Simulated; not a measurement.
# Fe6Cr2Ga2Se4, a composed functional: a self-consistent calculation at fixed positions

Program: an electronic-structure code (development build), plane waves with its own PAW datasets. The cell is a stack of two films. It was generated, and needn't be a real material.

## Input

Lengths are in Å, energies in eV and positions fractional. Keys for the starting density, mixing and convergence are left out.

```yaml
crystal:
  lattice:
    - [5.814407, 0.000294, 0.121583]
    - [-0.000226, -4.599146, 0.049222]
    - [0.171442, -0.090277, 8.086309]
  atoms:
    - { symbol: Fe, position: [0.5518, 0.970453, 0.125206] }
    - { symbol: Fe, position: [0.04701, 0.491946, 0.354258] }
    - { symbol: Fe, position: [0.049348, 0.021415, 0.12201] }
    - { symbol: Fe, position: [0.552941, 0.500362, 0.348872] }
    - { symbol: Cr, position: [0.282703, 0.494213, 0.131404] }
    - { symbol: Cr, position: [0.772216, 0.000771, 0.354131] }
    - { symbol: Ga, position: [0.776451, 0.49038, 0.125211] }
    - { symbol: Ga, position: [0.293552, 0.006581, 0.35132] }
    - { symbol: Fe, position: [0.968752, 0.303734, 0.631866] }
    - { symbol: Fe, position: [0.436361, 0.779831, 0.839702] }
    - { symbol: Se, position: [0.3276, 0.509286, 0.609692] }
    - { symbol: Se, position: [0.584562, 0.08138, 0.614224] }
    - { symbol: Se, position: [0.093864, 0.031241, 0.848175] }
    - { symbol: Se, position: [0.845897, 0.600859, 0.85398] }
kpoints:
  mp_grid: { grid: [3, 4, 3], shift: [0.0, 0.5, 0.0] }
magnetization:
  spin_polarized: false
scf:
  occupations: { method: fermi_dirac }
  lower_state_search: "off"
hamiltonian:
  pseudopotentials: { kind: paw }
  xc: { exchange: slater, correlation: lyp }
basis:
  ecutwfc: 420
```

## Result

- Free energy: -61672.5148 eV per cell, -4405.1796 eV per atom (its zero depends on the PAW datasets)
- Energy extrapolated to zero smearing: -61672.1816 eV per cell
- Valence electrons: 214
- k-points at the start of the run: 18
- Spin: not polarised

Electrons near each atom are the smooth valence density's integral over a sphere (radii in Å: Fe 1.40, Cr 1.40, Ga 1.40, Se 1.40). The spheres may overlap, only waves up to 11 Å⁻¹ are summed, and the values aren't ionic charges.

| Atom | Electrons |
|---|---|
| Fe 1 | 15.76 |
| Fe 2 | 15.84 |
| Fe 3 | 15.94 |
| Fe 4 | 15.94 |
| Cr 5 | 13.37 |
| Cr 6 | 13.51 |
| Ga 7 | 12.58 |
| Ga 8 | 12.26 |
| Fe 9 | 16.05 |
| Fe 10 | 15.86 |
| Se 11 | 15.26 |
| Se 12 | 15.19 |
| Se 13 | 15.36 |
| Se 14 | 15.21 |

Long-wave Fourier components of the smooth valence density, as its integral over the cell times exp(-iG·r), in electrons:

| h k l | d, Å | Re | Im |
|---|---|---|---|
| 0 0 1 | 8.079 | -1.37 | -16.6 |
| 1 0 0 | 5.811 | 0.04 | -3.16 |
| 1 0 1 | 4.814 | 12.5 | 5.36 |
| 1 0 -1 | 4.626 | 5.20 | -3.83 |
| 0 1 0 | 4.598 | -1.63 | -1.46 |
| 0 0 2 | 4.040 | -24.4 | -3.99 |
| 0 1 1 | 4.035 | 9.90 | 24.2 |
| 0 1 -1 | 3.959 | 16.3 | 21.3 |
| 1 -1 0 | 3.607 | -8.02 | 21.1 |
| 1 1 0 | 3.604 | -4.09 | -20.1 |
| 1 0 2 | 3.384 | -3.65 | 8.94 |
| 1 1 1 | 3.346 | 15.0 | -22.6 |
| 1 -1 1 | 3.305 | 7.26 | -23.9 |
| 1 -1 -1 | 3.283 | 20.3 | -11.1 |

This state isn't known to be the ground state.
